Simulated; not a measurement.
# Cl6F2Be4Si2, r2SCAN: a self-consistent calculation at fixed positions

Program: an electronic-structure code (development build), plane waves with its own PAW datasets. The cell is a known structure type with other elements put in, at an estimated volume. It was generated, and needn't be a real material.

## Input

Lengths are in Å, energies in eV and positions fractional. Keys for the starting density, mixing and convergence are left out.

```yaml
crystal:
  lattice:
    - [4.903488, 2.83161, 0.0]
    - [4.903488, -2.83161, 0.0]
    - [3.259573, 0.0, -10.608605]
  atoms:
    - { symbol: Cl, position: [0.0608, 0.9392, 0.25] }
    - { symbol: Cl, position: [0.9392, 0.0608, 0.75] }
    - { symbol: F, position: [0.5, 0.0, 0.0] }
    - { symbol: F, position: [0.0, 0.5, 0.5] }
    - { symbol: Be, position: [0.4378, 0.9356, 0.1814] }
    - { symbol: Be, position: [0.0644, 0.5622, 0.3186] }
    - { symbol: Be, position: [0.5622, 0.0644, 0.8186] }
    - { symbol: Be, position: [0.9356, 0.4378, 0.6814] }
    - { symbol: Si, position: [0.7503, 0.2497, 0.25] }
    - { symbol: Si, position: [0.2497, 0.7503, 0.75] }
    - { symbol: Cl, position: [0.5602, 0.7486, 0.7522] }
    - { symbol: Cl, position: [0.2514, 0.4398, 0.7478] }
    - { symbol: Cl, position: [0.4398, 0.2514, 0.2478] }
    - { symbol: Cl, position: [0.7486, 0.5602, 0.2522] }
kpoints:
  mp_grid: { grid: [4, 4, 2], shift: [0.0, 0.0, 0.5] }
magnetization:
  spin_polarized: false
scf:
  occupations: { method: fermi_dirac, width: 0.0391 }
  lower_state_search: "off"
hamiltonian:
  pseudopotentials: { kind: paw }
  xc: r2scan
total_charge: 1
basis:
  ecutwfc: 500
```

## Result

- Free energy: -9757.0447 eV per cell, -696.9318 eV per atom (its zero depends on the PAW datasets)
- Energy extrapolated to zero smearing: -9757.0108 eV per cell
- Valence electrons: 71
- k-points at the start of the run: 10
- Spin: not polarised

Electrons near each atom are the smooth valence density's integral over a sphere (radii in Å: Cl 1.28, F 0.96, Be 1.31, Si 1.40). The spheres may overlap, only waves up to 11 Å⁻¹ are summed, and the values aren't ionic charges.

| Atom | Electrons |
|---|---|
| Cl 1 | 6.74 |
| Cl 2 | 6.74 |
| F 3 | 6.67 |
| F 4 | 6.67 |
| Be 5 | 2.07 |
| Be 6 | 2.07 |
| Be 7 | 2.07 |
| Be 8 | 2.07 |
| Si 9 | 6.30 |
| Si 10 | 6.30 |
| Cl 11 | 6.72 |
| Cl 12 | 6.72 |
| Cl 13 | 6.72 |
| Cl 14 | 6.72 |

Long-wave Fourier components of the smooth valence density, as its integral over the cell times exp(-iG·r), in electrons:

| h k l | d, Å | Re | Im |
|---|---|---|---|
| 0 0 2 | 5.304 | -27.9 | 0.00 |
| 1 0 0 | 4.847 | -0.13 | 0.00 |
| 0 1 0 | 4.847 | -0.13 | 0.00 |
| 1 1 0 | 4.687 | -7.88 | 0.00 |
| 1 0 1 | 4.686 | -8.38 | 0.00 |
| 0 1 1 | 4.686 | 8.38 | 0.00 |
| 1 0 -1 | 4.176 | -19.3 | 0.00 |
| 0 1 -1 | 4.176 | 19.3 | 0.00 |
| 1 1 2 | 4.173 | -19.0 | 0.00 |
| 1 0 2 | 3.884 | -0.22 | 0.00 |
| 0 1 2 | 3.884 | -0.22 | 0.00 |
| 0 1 -2 | 3.335 | 0.38 | 0.00 |
| 1 0 -2 | 3.335 | 0.38 | 0.00 |
| 1 1 -2 | 3.091 | -14.0 | 0.00 |

This state isn't known to be the ground state.
